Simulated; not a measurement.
# Rb2H6, a composed functional: a self-consistent calculation at fixed positions

Program: an electronic-structure code (development build), plane waves with its own PAW datasets. The cell is a known structure type with other elements put in, at an estimated volume, with no exact symmetry. It was generated, and needn't be a real material.

## Input

Lengths are in Å, energies in eV and positions fractional. Keys for the starting density, mixing and convergence are left out.

```yaml
crystal:
  lattice:
    - [2.72991091, 4.74334967, 0.02522343]
    - [-2.81379348, 4.79177881, -0.05773394]
    - [0.10144347, -3.19500223, 4.87243464]
  atoms:
    - { symbol: Rb, position: [0.992998, 0.002804, 0.994645] }
    - { symbol: Rb, position: [0.498017, 0.498199, 0.486419] }
    - { symbol: H, position: [0.863438, 0.61618, 0.740373] }
    - { symbol: H, position: [0.268691, 0.871075, 0.747793] }
    - { symbol: H, position: [0.60698, 0.253744, 0.750164] }
    - { symbol: H, position: [0.110342, 0.382648, 0.239716] }
    - { symbol: H, position: [0.743296, 0.103671, 0.211854] }
    - { symbol: H, position: [0.361903, 0.764001, 0.252858] }
kpoints:
  mp_grid: { grid: [4, 4, 4], shift: [0.0, 0.5, 0.5] }
magnetization:
  spin_polarized: false
scf:
  occupations: { method: cold, width: 0.1712 }
  lower_state_search: "off"
hamiltonian:
  pseudopotentials: { kind: paw }
  xc:
    exchange: { pbe: { weight: 1.0, kappa: 0.656, mu: 0.276 } }
    correlation: lda
basis:
  ecutwfc: 420
```

## Result

- Free energy: -6761.3181 eV per cell, -845.1648 eV per atom (its zero depends on the PAW datasets)
- Energy extrapolated to zero smearing: -6761.3171 eV per cell
- Valence electrons: 24
- k-points at the start of the run: 32
- Spin: not polarised

Electrons near each atom are the smooth valence density's integral over a sphere (radii in Å: Rb 1.40, H 0.66). The spheres may overlap, only waves up to 11 Å⁻¹ are summed, and the values aren't ionic charges.

| Atom | Electrons |
|---|---|
| Rb 1 | 7.64 |
| Rb 2 | 7.63 |
| H 3 | 0.60 |
| H 4 | 0.60 |
| H 5 | 0.59 |
| H 6 | 0.60 |
| H 7 | 0.60 |
| H 8 | 0.60 |

Long-wave Fourier components of the smooth valence density, as its integral over the cell times exp(-iG·r), in electrons:

| h k l | d, Å | Re | Im |
|---|---|---|---|
| 0 0 1 | 4.860 | 0.22 | -0.29 |
| 1 0 0 | 4.551 | -0.18 | 0.16 |
| 0 1 0 | 4.543 | 0.05 | -0.08 |
| 1 1 -1 | 4.540 | -0.03 | 0.49 |
| 0 1 -1 | 4.080 | 12.0 | -0.75 |
| 1 1 0 | 3.978 | 11.6 | 0.23 |
| 1 0 -1 | 3.942 | 11.7 | 0.06 |
| 1 0 1 | 2.925 | 7.46 | 0.61 |
| 1 1 -2 | 2.905 | 7.32 | -0.65 |
| 0 1 1 | 2.869 | 7.50 | 0.15 |
| 1 2 -1 | 2.778 | 5.61 | -0.28 |
| 1 -1 0 | 2.771 | 5.41 | 0.17 |
| 2 1 -1 | 2.736 | 5.42 | -0.07 |
| 0 1 -2 | 2.529 | 0.22 | 0.24 |

This state isn't known to be the ground state.
